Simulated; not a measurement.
# Ge4Pr2Ru8, PBE: a self-consistent calculation at fixed positions

Program: an electronic-structure code (development build), plane waves with its own PAW datasets. The cell is disordered. It was generated, and needn't be a real material.

## Input

Lengths are in Å, energies in eV and positions fractional. Keys for the starting density, mixing and convergence are left out.

```yaml
crystal:
  lattice:
    - [7.008487, -0.060131, -1.143238]
    - [-0.339184, 5.634901, 1.63749]
    - [0.886299, 0.530346, 6.422053]
  atoms:
    - { symbol: Ge, position: [0.059768, 0.010613, 0.311814] }
    - { symbol: Ge, position: [0.138155, 0.65374, 0.947641] }
    - { symbol: Ge, position: [0.07424, 0.405606, 0.312486] }
    - { symbol: Ge, position: [0.127643, 0.64637, 0.57248] }
    - { symbol: Pr, position: [0.788425, 0.720844, 0.737502] }
    - { symbol: Pr, position: [0.354289, 0.057764, 0.594766] }
    - { symbol: Ru, position: [0.018252, 0.215164, 0.877309] }
    - { symbol: Ru, position: [0.304276, 0.980743, 0.062989] }
    - { symbol: Ru, position: [0.400862, 0.455725, 0.774405] }
    - { symbol: Ru, position: [0.654121, 0.075823, 0.914883] }
    - { symbol: Ru, position: [0.685859, 0.192017, 0.270227] }
    - { symbol: Ru, position: [0.513089, 0.749128, 0.386073] }
    - { symbol: Ru, position: [0.40151, 0.460187, 0.171408] }
    - { symbol: Ru, position: [0.803924, 0.649246, 0.208788] }
kpoints:
  mp_grid: { grid: [3, 4, 3], shift: [0.0, 0.5, 0.0] }
magnetization:
  spin_polarized: false
scf:
  occupations: { method: fermi_dirac }
  lower_state_search: "off"
hamiltonian:
  pseudopotentials: { kind: paw }
  xc: pbe
basis:
  ecutwfc: 420
```

## Result

- Free energy: -78072.1409 eV per cell, -5576.5815 eV per atom (its zero depends on the PAW datasets)
- Energy extrapolated to zero smearing: -78071.6684 eV per cell
- Valence electrons: 210
- k-points at the start of the run: 18
- Spin: not polarised

Electrons near each atom are the smooth valence density's integral over a sphere (radii in Å: Ge 1.40, Pr 1.40, Ru 1.40). The spheres may overlap, only waves up to 11 Å⁻¹ are summed, and the values aren't ionic charges.

| Atom | Electrons |
|---|---|
| Ge 1 | 13.37 |
| Ge 2 | 13.48 |
| Ge 3 | 13.40 |
| Ge 4 | 13.47 |
| Pr 5 | 10.54 |
| Pr 6 | 10.66 |
| Ru 7 | 14.96 |
| Ru 8 | 15.26 |
| Ru 9 | 15.20 |
| Ru 10 | 15.02 |
| Ru 11 | 14.97 |
| Ru 12 | 15.20 |
| Ru 13 | 15.24 |
| Ru 14 | 15.06 |

Long-wave Fourier components of the smooth valence density, as its integral over the cell times exp(-iG·r), in electrons:

| h k l | d, Å | Re | Im |
|---|---|---|---|
| 1 0 0 | 7.058 | -0.84 | -19.7 |
| 0 0 1 | 6.104 | 16.8 | -21.1 |
| 0 1 0 | 5.484 | -5.94 | 5.17 |
| 0 1 1 | 5.032 | 4.48 | -14.6 |
| 1 0 1 | 4.648 | 8.85 | 1.25 |
| 1 0 -1 | 4.586 | -9.18 | 0.58 |
| 1 -1 0 | 4.576 | -5.64 | 9.23 |
| 1 -1 -1 | 4.279 | 0.13 | 0.49 |
| 1 1 0 | 4.120 | -2.64 | 11.6 |
| 1 1 1 | 3.937 | -12.1 | 5.55 |
| 2 0 0 | 3.529 | 3.98 | -14.5 |
| 0 1 -1 | 3.520 | 6.84 | -12.2 |
| 1 -1 1 | 3.252 | -5.60 | -4.60 |
| 0 1 2 | 3.172 | 36.1 | 24.5 |

This state isn't known to be the ground state.
